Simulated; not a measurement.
# Re2Tl2O7, a composed functional: a self-consistent calculation at fixed positions

Program: an electronic-structure code (development build), plane waves with its own PAW datasets. The cell is a crystal's, with a point defect. It was generated, and needn't be a real material.

## Input

Lengths are in Å, energies in eV and positions fractional. Keys for the starting density, mixing and convergence are left out.

```yaml
crystal:
  lattice:
    - [-0.026806, 5.694701, -0.002569]
    - [5.696037, -0.026806, 0.020273]
    - [2.812364, 2.836767, -6.251399]
  atoms:
    - { symbol: Re, position: [0.347854, 0.122795, 0.775307] }
    - { symbol: Re, position: [0.637986, 0.877971, 0.245028] }
    - { symbol: Tl, position: [0.121122, 0.370287, 0.223785] }
    - { symbol: Tl, position: [0.88427, 0.634664, 0.734694] }
    - { symbol: O, position: [0.404272, 0.324732, 0.910054] }
    - { symbol: O, position: [0.793818, 0.713694, 0.387653] }
    - { symbol: O, position: [0.153229, 0.838192, 0.915716] }
    - { symbol: O, position: [0.301401, 0.935258, 0.440073] }
    - { symbol: O, position: [0.591805, 0.738437, 0.055619] }
    - { symbol: O, position: [0.858743, 0.202804, 0.089865] }
    - { symbol: O, position: [0.682239, 0.095613, 0.601579] }
kpoints:
  mp_grid: { grid: [4, 4, 3], shift: [0.5, 0.5, 0.5] }
magnetization:
  spin_polarized: false
scf:
  occupations: { method: fermi_dirac }
  lower_state_search: "off"
hamiltonian:
  pseudopotentials: { kind: paw }
  xc: { exchange: slater, correlation: pbe }
basis:
  ecutwfc: 420
```

## Result

- Free energy: -46963.4588 eV per cell, -4269.4053 eV per atom (its zero depends on the PAW datasets)
- Energy extrapolated to zero smearing: -46963.4340 eV per cell
- Valence electrons: 98
- k-points at the start of the run: 24
- Spin: not polarised

Electrons near each atom are the smooth valence density's integral over a sphere (radii in Å: Re 1.40, Tl 1.40, O 0.95). The spheres may overlap, only waves up to 11 Å⁻¹ are summed, and the values aren't ionic charges.

| Atom | Electrons |
|---|---|
| Re 1 | 14.49 |
| Re 2 | 14.48 |
| Tl 3 | 11.16 |
| Tl 4 | 11.11 |
| O 5 | 5.54 |
| O 6 | 5.73 |
| O 7 | 5.75 |
| O 8 | 5.41 |
| O 9 | 5.45 |
| O 10 | 5.51 |
| O 11 | 5.47 |

Long-wave Fourier components of the smooth valence density, as its integral over the cell times exp(-iG·r), in electrons:

| h k l | d, Å | Re | Im |
|---|---|---|---|
| 0 0 1 | 6.260 | 8.69 | -1.41 |
| 0 1 0 | 5.198 | 12.9 | 4.37 |
| 1 0 1 | 5.185 | 9.24 | -7.81 |
| 1 0 0 | 5.182 | -4.39 | 3.70 |
| 0 1 1 | 5.171 | 1.78 | -4.74 |
| 1 -1 0 | 4.046 | 1.59 | -2.30 |
| 1 1 1 | 4.008 | -2.97 | 3.00 |
| 1 -1 1 | 3.407 | 41.2 | 3.63 |
| 1 -1 -1 | 3.389 | -29.9 | 6.50 |
| 1 1 0 | 3.382 | -30.5 | -1.07 |
| 0 1 -1 | 3.378 | -9.95 | -5.75 |
| 1 1 2 | 3.369 | 33.1 | -6.04 |
| 1 0 2 | 3.368 | 11.4 | -4.11 |
| 1 0 -1 | 3.365 | -9.43 | -3.46 |

This state isn't known to be the ground state.
